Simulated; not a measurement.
# Ta4C, PBE: a self-consistent calculation at fixed positions

Program: an electronic-structure code (development build), plane waves with its own PAW datasets. The cell is a crystal's, with a point defect. It was generated, and needn't be a real material.

## Input

Lengths are in Å, energies in eV and positions fractional. Keys for the starting density, mixing and convergence are left out.

```yaml
crystal:
  lattice:
    - [4.752629, 2.745563, -0.056376]
    - [-1.604009, 2.779856, 0.005812]
    - [-0.049519, -0.017902, 5.020722]
  atoms:
    - { symbol: Ta, position: [0.172708, 0.491001, 0.249578] }
    - { symbol: Ta, position: [0.661947, 0.961455, 0.270134] }
    - { symbol: Ta, position: [0.315864, 0.008094, 0.747746] }
    - { symbol: Ta, position: [0.845341, 0.495717, 0.733804] }
    - { symbol: C, position: [0.508977, 0.512881, 0.991498] }
kpoints:
  mp_grid: { grid: [4, 6, 4], shift: [0.5, 0.5, 0.5] }
magnetization:
  spin_polarized: false
scf:
  occupations: { method: fermi_dirac }
  lower_state_search: "off"
hamiltonian:
  pseudopotentials: { kind: paw }
  xc: pbe
basis:
  ecutwfc: 420
```

## Result

- Free energy: -39980.1420 eV per cell, -7996.0284 eV per atom (its zero depends on the PAW datasets)
- Energy extrapolated to zero smearing: -39980.0591 eV per cell
- Valence electrons: 56
- k-points at the start of the run: 48
- Spin: not polarised

Electrons near each atom are the smooth valence density's integral over a sphere (radii in Å: Ta 1.40, C 1.06). The spheres may overlap, only waves up to 11 Å⁻¹ are summed, and the values aren't ionic charges.

| Atom | Electrons |
|---|---|
| Ta 1 | 11.05 |
| Ta 2 | 11.13 |
| Ta 3 | 11.14 |
| Ta 4 | 11.07 |
| C 5 | 3.94 |

Long-wave Fourier components of the smooth valence density, as its integral over the cell times exp(-iG·r), in electrons:

| h k l | d, Å | Re | Im |
|---|---|---|---|
| 1 0 0 | 5.488 | -2.35 | -1.09 |
| 0 0 1 | 5.020 | 0.87 | 0.22 |
| 1 0 -1 | 3.743 | -3.12 | -2.95 |
| 1 0 1 | 3.667 | -2.23 | 0.27 |
| 0 1 0 | 3.209 | -2.75 | 0.99 |
| 1 1 0 | 2.771 | -11.0 | -1.38 |
| 1 -1 0 | 2.770 | -7.61 | 0.74 |
| 2 0 0 | 2.744 | -9.79 | -0.56 |
| 0 1 1 | 2.708 | -0.80 | 0.12 |
| 0 1 -1 | 2.700 | -3.78 | -0.09 |
| 0 0 2 | 2.510 | -18.2 | 0.28 |
| 1 -1 -1 | 2.439 | -15.2 | 0.91 |
| 1 1 -1 | 2.433 | -13.4 | -1.45 |
| 2 0 -1 | 2.429 | 18.6 | -0.16 |

This state isn't known to be the ground state.
